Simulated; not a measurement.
# Pd2Hf4, PBE with spin-orbit coupling: a self-consistent calculation at fixed positions

Program: an electronic-structure code (development build), plane waves with its own PAW datasets. The cell is strained, with displaced atoms. It was generated, and needn't be a real material.

## Input

Lengths are in Å, energies in eV and positions fractional. Keys for the starting density, mixing and convergence are left out.

```yaml
crystal:
  lattice:
    - [-1.480464, 1.697684, 5.616056]
    - [3.2639, 0.001477, 0.088614]
    - [0.002954, 6.611127, 0.053658]
  atoms:
    - { symbol: Pd, position: [0.990513, 0.986878, 0.99799] }
    - { symbol: Pd, position: [0.982253, 0.007156, 0.498785] }
    - { symbol: Hf, position: [0.664444, 0.341415, 0.838429] }
    - { symbol: Hf, position: [0.658103, 0.330283, 0.344853] }
    - { symbol: Hf, position: [0.326442, 0.658747, 0.677321] }
    - { symbol: Hf, position: [0.33126, 0.644982, 0.153498] }
kpoints:
  mp_grid: { grid: [3, 6, 3], shift: [0.0, 0.5, 0.5] }
magnetization:
  noncollinear: true
  spin_orbit: true
scf:
  occupations: { method: gaussian, width: 0.0389 }
hamiltonian:
  pseudopotentials: { kind: paw_fr }
  xc: pbe
basis:
  ecutwfc: 420
```

## Result

- Free energy: -76912.1942 eV per cell, -12818.6990 eV per atom (its zero depends on the PAW datasets)
- Energy extrapolated to zero smearing: -76912.1927 eV per cell
- Valence electrons: 140
- k-points at the start of the run: 27
- Spin: spinor wavefunctions, with every site's spin moment under 0.01 μB

Electrons near each atom are the smooth valence density's integral over a sphere (radii in Å: Pd 1.40, Hf 1.40). The spheres may overlap, only waves up to 11 Å⁻¹ are summed, and the values aren't ionic charges.

| Atom | Electrons |
|---|---|
| Pd 1 | 17.29 |
| Pd 2 | 17.25 |
| Hf 3 | 24.04 |
| Hf 4 | 23.97 |
| Hf 5 | 23.99 |
| Hf 6 | 23.99 |

Long-wave Fourier components of the smooth valence density, as its integral over the cell times exp(-iG·r), in electrons:

| h k l | d, Å | Re | Im |
|---|---|---|---|
| 0 0 1 | 6.316 | 2.22 | 2.38 |
| 1 0 0 | 5.640 | -14.5 | 1.28 |
| 1 0 1 | 5.005 | 0.15 | -3.37 |
| 1 0 -1 | 3.699 | -1.55 | -3.24 |
| 1 0 2 | 3.186 | -15.1 | 2.84 |
| 0 1 0 | 3.178 | -14.9 | -1.08 |
| 0 0 2 | 3.158 | -7.51 | 2.25 |
| 1 -1 0 | 3.088 | -8.00 | 1.78 |
| 0 1 1 | 2.921 | -4.15 | 2.93 |
| 2 0 1 | 2.916 | -1.72 | -0.78 |
| 1 -1 1 | 2.885 | 0.72 | -1.07 |
| 2 0 0 | 2.820 | -10.8 | 1.77 |
| 0 1 -1 | 2.764 | -0.18 | 4.17 |
| 1 -1 -1 | 2.676 | 0.40 | 2.44 |

This state isn't known to be the ground state.
